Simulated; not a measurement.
# YOs2Si2, LDA: a self-consistent calculation at fixed positions

Program: an electronic-structure code (development build), plane waves with its own PAW datasets. The cell is strained, with displaced atoms. It was generated, and needn't be a real material.

## Input

Lengths are in Å, energies in eV and positions fractional. Keys for the starting density, mixing and convergence are left out.

```yaml
crystal:
  lattice:
    - [-0.07361, 4.140629, -0.069781]
    - [4.245339, -0.07361, 0.083133]
    - [1.988458, 2.115271, -4.86738]
  atoms:
    - { symbol: "Y", position: [0.008763, 0.003461, 0.016047] }
    - { symbol: Os, position: [0.759404, 0.253093, 0.490095], spin: 2, spin_axis: [0.83827, 0.06691, 0.54113] }
    - { symbol: Os, position: [0.251706, 0.748424, 0.492047], spin: 2, spin_axis: [0.25805, -0.51896, 0.81492] }
    - { symbol: Si, position: [0.366403, 0.383452, 0.247189] }
    - { symbol: Si, position: [0.608596, 0.634222, 0.763089] }
kpoints:
  mp_grid: { grid: [5, 5, 4], shift: [0.0, 0.0, 0.5] }
magnetization:
  noncollinear: true
  spin_orbit: false
scf:
  occupations: { method: fermi_dirac }
hamiltonian:
  pseudopotentials: { kind: paw }
  xc: lda
basis:
  ecutwfc: 420
```

## Result

- Free energy: -27203.0126 eV per cell, -5440.6025 eV per atom (its zero depends on the PAW datasets)
- Energy extrapolated to zero smearing: -27202.9601 eV per cell
- Valence electrons: 51
- k-points at the start of the run: 50
- Spin: spinor wavefunctions, with every site's spin moment under 0.01 μB

Electrons near each atom are the smooth valence density's integral over a sphere (radii in Å: Y 1.40, Os 1.40, Si 1.40). The spheres may overlap, only waves up to 11 Å⁻¹ are summed, and the values aren't ionic charges.

| Atom | Electrons |
|---|---|
| Y 1 | 8.88 |
| Os 2 | 15.06 |
| Os 3 | 15.05 |
| Si 4 | 4.15 |
| Si 5 | 3.88 |

Long-wave Fourier components of the smooth valence density, as its integral over the cell times exp(-iG·r), in electrons:

| h k l | d, Å | Re | Im |
|---|---|---|---|
| 0 0 1 | 4.869 | -17.5 | -2.28 |
| 0 1 0 | 3.945 | 3.79 | -0.01 |
| 1 0 1 | 3.853 | 3.53 | -1.19 |
| 0 1 1 | 3.834 | 4.10 | -0.57 |
| 1 0 0 | 3.764 | 4.54 | -0.60 |
| 1 -1 0 | 3.013 | -10.8 | 0.72 |
| 1 1 1 | 2.912 | -10.7 | -1.22 |
| 0 1 -1 | 2.627 | 5.70 | 0.30 |
| 1 -1 1 | 2.623 | 20.0 | -0.21 |
| 1 0 2 | 2.595 | 5.26 | -1.07 |
| 0 1 2 | 2.531 | 4.80 | -1.03 |
| 1 0 -1 | 2.514 | 4.43 | 0.33 |
| 1 -1 -1 | 2.506 | 18.7 | -1.00 |
| 1 1 0 | 2.503 | 18.7 | -0.90 |

This state isn't known to be the ground state.
